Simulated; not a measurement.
# Cu4S8Y4, r2SCAN: a self-consistent calculation at fixed positions

Program: an electronic-structure code (development build), plane waves with its own PAW datasets. The cell is strained, with displaced atoms. It was generated, and needn't be a real material.

## Input

Lengths are in Å, energies in eV and positions fractional. Keys for the starting density, mixing and convergence are left out.

```yaml
crystal:
  lattice:
    - [13.509842, 0.12918, 0.009089]
    - [0.038229, 3.981227, 0.026539]
    - [0.00425, 0.041935, 6.314724]
  atoms:
    - { symbol: Cu, position: [0.442944, 0.20164, 0.383109] }
    - { symbol: Cu, position: [0.054208, 0.754481, 0.902816] }
    - { symbol: Cu, position: [0.94431, 0.234002, 0.185066] }
    - { symbol: Cu, position: [0.562567, 0.76152, 0.609434] }
    - { symbol: S, position: [0.47551, 0.322055, 0.748485] }
    - { symbol: S, position: [0.036442, 0.819922, 0.287213] }
    - { symbol: S, position: [0.969431, 0.218805, 0.761056] }
    - { symbol: S, position: [0.538167, 0.767118, 0.220413] }
    - { symbol: "Y", position: [0.124937, 0.192218, 0.471412] }
    - { symbol: "Y", position: [0.35826, 0.823929, 0.006792] }
    - { symbol: "Y", position: [0.599862, 0.263816, 0.020138] }
    - { symbol: "Y", position: [0.854995, 0.770741, 0.537202] }
    - { symbol: S, position: [0.29802, 0.26565, 0.2403] }
    - { symbol: S, position: [0.211886, 0.722873, 0.806356] }
    - { symbol: S, position: [0.780101, 0.25486, 0.251422] }
    - { symbol: S, position: [0.696082, 0.732442, 0.796064] }
kpoints:
  mp_grid: { grid: [2, 5, 3], shift: [0.0, 0.5, 0.0] }
magnetization:
  spin_polarized: false
scf:
  occupations: { method: fermi_dirac, width: 0.0447 }
  lower_state_search: "off"
hamiltonian:
  pseudopotentials: { kind: paw }
  xc: r2scan
basis:
  ecutwfc: 500
```

## Result

- Free energy: -49231.8014 eV per cell, -3076.9876 eV per atom (its zero depends on the PAW datasets)
- Energy extrapolated to zero smearing: -49231.8014 eV per cell
- Valence electrons: 168
- k-points at the start of the run: 16
- Spin: not polarised

Electrons near each atom are the smooth valence density's integral over a sphere (radii in Å: Cu 1.40, S 1.32, Y 1.40). The spheres may overlap, only waves up to 11 Å⁻¹ are summed, and the values aren't ionic charges.

| Atom | Electrons |
|---|---|
| Cu 1 | 18.66 |
| Cu 2 | 18.58 |
| Cu 3 | 18.68 |
| Cu 4 | 18.69 |
| S 5 | 5.56 |
| S 6 | 5.73 |
| S 7 | 5.43 |
| S 8 | 5.61 |
| Y 9 | 8.97 |
| Y 10 | 9.03 |
| Y 11 | 9.12 |
| Y 12 | 8.71 |
| S 13 | 5.60 |
| S 14 | 5.49 |
| S 15 | 5.38 |
| S 16 | 5.52 |

Long-wave Fourier components of the smooth valence density, as its integral over the cell times exp(-iG·r), in electrons:

| h k l | d, Å | Re | Im |
|---|---|---|---|
| 1 0 0 | 13.508 | -2.08 | -0.04 |
| 2 0 0 | 6.754 | 53.2 | -2.68 |
| 0 0 1 | 6.314 | -1.30 | -7.93 |
| 1 0 1 | 5.723 | 18.0 | -9.02 |
| 1 0 -1 | 5.718 | 21.4 | -1.80 |
| 2 0 1 | 4.615 | 26.5 | -8.60 |
| 2 0 -1 | 4.610 | -31.9 | 0.59 |
| 3 0 0 | 4.503 | 1.39 | 2.90 |
| 0 1 0 | 3.980 | 13.5 | 0.42 |
| 1 1 0 | 3.838 | -0.61 | -3.55 |
| 1 -1 0 | 3.798 | 2.22 | -4.22 |
| 3 0 1 | 3.668 | 35.8 | -2.36 |
| 3 0 -1 | 3.664 | 37.6 | 2.99 |
| 2 1 0 | 3.458 | 36.3 | -0.47 |

This state isn't known to be the ground state.
